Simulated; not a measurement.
# Ir10Hf6, a composed functional: a self-consistent calculation at fixed positions

Program: an electronic-structure code (development build), plane waves with its own PAW datasets. The cell is a known structure type with other elements put in, at an estimated volume. It was generated, and needn't be a real material.

## Input

Lengths are in Å, energies in eV and positions fractional. Keys for the starting density, mixing and convergence are left out.

```yaml
crystal:
  lattice:
    - [5.725761, 0.0, 0.0]
    - [0.0, 11.010289, 0.0]
    - [0.0, 0.0, 4.361018]
  atoms:
    - { symbol: Ir, position: [0.303, 0.383, 0.5] }
    - { symbol: Ir, position: [0.697, 0.617, 0.5] }
    - { symbol: Ir, position: [0.803, 0.117, 0.5] }
    - { symbol: Ir, position: [0.197, 0.883, 0.5] }
    - { symbol: Hf, position: [0.0, 0.0, 0.0] }
    - { symbol: Hf, position: [0.5, 0.5, 0.0] }
    - { symbol: Hf, position: [0.353, 0.132, 0.5] }
    - { symbol: Hf, position: [0.647, 0.868, 0.5] }
    - { symbol: Hf, position: [0.853, 0.368, 0.5] }
    - { symbol: Hf, position: [0.147, 0.632, 0.5] }
    - { symbol: Ir, position: [0.0, 0.5, 0.0] }
    - { symbol: Ir, position: [0.5, 0.0, 0.0] }
    - { symbol: Ir, position: [0.119, 0.229, 0.0] }
    - { symbol: Ir, position: [0.881, 0.771, 0.0] }
    - { symbol: Ir, position: [0.619, 0.271, 0.0] }
    - { symbol: Ir, position: [0.381, 0.729, 0.0] }
kpoints:
  mp_grid: { grid: [3, 2, 4], shift: [0.0, 0.0, 0.5] }
magnetization:
  spin_polarized: false
scf:
  occupations: { method: gaussian, width: 0.2976 }
  lower_state_search: "off"
hamiltonian:
  pseudopotentials: { kind: paw }
  xc: { exchange: { slater: 0.36, pbe: 0.64 }, correlation: lyp }
basis:
  ecutwfc: 420
```

## Result

- Free energy: -211470.8603 eV per cell, -13216.9288 eV per atom (its zero depends on the PAW datasets)
- Energy extrapolated to zero smearing: -211470.6993 eV per cell
- Valence electrons: 326
- k-points at the start of the run: 8
- Spin: not polarised

Electrons near each atom are the smooth valence density's integral over a sphere (radii in Å: Ir 1.40, Hf 1.40). The spheres may overlap, only waves up to 11 Å⁻¹ are summed, and the values aren't ionic charges.

| Atom | Electrons |
|---|---|
| Ir 1 | 16.07 |
| Ir 2 | 16.07 |
| Ir 3 | 16.07 |
| Ir 4 | 16.07 |
| Hf 5 | 24.28 |
| Hf 6 | 24.28 |
| Hf 7 | 24.21 |
| Hf 8 | 24.21 |
| Hf 9 | 24.21 |
| Hf 10 | 24.21 |
| Ir 11 | 16.03 |
| Ir 12 | 16.03 |
| Ir 13 | 15.98 |
| Ir 14 | 15.98 |
| Ir 15 | 15.98 |
| Ir 16 | 15.98 |

Long-wave Fourier components of the smooth valence density, as its integral over the cell times exp(-iG·r), in electrons:

| h k l | d, Å | Re | Im |
|---|---|---|---|
| 0 2 0 | 5.505 | 16.4 | 0.00 |
| 1 1 0 | 5.080 | -0.70 | 0.00 |
| 1 -1 0 | 5.080 | -0.70 | 0.00 |
| 0 0 1 | 4.361 | -16.0 | 0.00 |
| 1 2 0 | 3.968 | -26.6 | 0.00 |
| 1 -2 0 | 3.968 | 26.6 | 0.00 |
| 0 2 1 | 3.418 | 19.0 | 0.00 |
| 0 2 -1 | 3.418 | 19.0 | 0.00 |
| 1 1 1 | 3.309 | 39.0 | 0.00 |
| 1 1 -1 | 3.309 | 39.0 | 0.00 |
| 1 -1 1 | 3.309 | 39.0 | 0.00 |
| 1 -1 -1 | 3.309 | 39.0 | 0.00 |
| 1 3 0 | 3.090 | 29.3 | 0.00 |
| 1 -3 0 | 3.090 | 29.3 | 0.00 |

This state isn't known to be the ground state.
